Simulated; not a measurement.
# LuH2, PBEsol with spin-orbit coupling: a self-consistent calculation at fixed positions

Program: an electronic-structure code (development build), plane waves with its own PAW datasets. The cell is strained, with displaced atoms. It was generated, and needn't be a real material.

## Input

Lengths are in Å, energies in eV and positions fractional. Keys for the starting density, mixing and convergence are left out.

```yaml
crystal:
  lattice:
    - [0.054017, 2.452908, 2.569621]
    - [2.570507, -0.005807, 2.629444]
    - [2.579612, 2.521836, -0.014911]
  atoms:
    - { symbol: Lu, position: [0.011408, 0.062785, 0.95789] }
    - { symbol: H, position: [0.242256, 0.228288, 0.228615] }
    - { symbol: H, position: [0.802448, 0.696178, 0.758458] }
kpoints:
  mp_grid: { grid: [6, 6, 6], shift: [0.5, 0.0, 0.0] }
magnetization:
  noncollinear: true
  spin_orbit: true
scf:
  occupations: { method: methfessel_paxton, width: 0.1643 }
hamiltonian:
  pseudopotentials: { kind: paw_fr }
  xc: pbesol
basis:
  ecutwfc: 420
```

## Result

- Free energy: -14661.2253 eV per cell, -4887.0751 eV per atom (its zero depends on the PAW datasets)
- Energy extrapolated to zero smearing: -14661.2252 eV per cell
- Valence electrons: 27
- k-points at the start of the run: 108
- Spin: spinor wavefunctions, with every site's spin moment under 0.01 μB

Electrons near each atom are the smooth valence density's integral over a sphere (radii in Å: Lu 1.40, H 0.66). The spheres may overlap, only waves up to 11 Å⁻¹ are summed, and the values aren't ionic charges.

| Atom | Electrons |
|---|---|
| Lu 1 | 22.97 |
| H 2 | 0.69 |
| H 3 | 0.70 |

Long-wave Fourier components of the smooth valence density, as its integral over the cell times exp(-iG·r), in electrons:

| h k l | d, Å | Re | Im |
|---|---|---|---|
| 0 0 1 | 2.978 | 16.6 | 4.47 |
| 0 1 0 | 2.961 | 15.5 | -6.57 |
| 1 1 1 | 2.954 | 16.4 | -3.44 |
| 1 0 0 | 2.871 | 16.9 | -1.23 |
| 1 1 0 | 2.606 | 12.8 | -7.23 |
| 0 1 1 | 2.547 | 14.1 | -2.37 |
| 1 0 1 | 2.489 | 13.8 | 3.05 |
| 1 2 1 | 1.838 | 10.2 | -6.10 |
| 0 1 -1 | 1.827 | 9.79 | -6.80 |
| 1 0 -1 | 1.805 | 11.4 | -3.84 |
| 1 1 2 | 1.803 | 11.9 | 0.85 |
| 2 1 1 | 1.774 | 11.3 | -2.95 |
| 1 -1 0 | 1.758 | 11.0 | 3.16 |
| 1 2 0 | 1.579 | 6.10 | -7.04 |

This state isn't known to be the ground state.
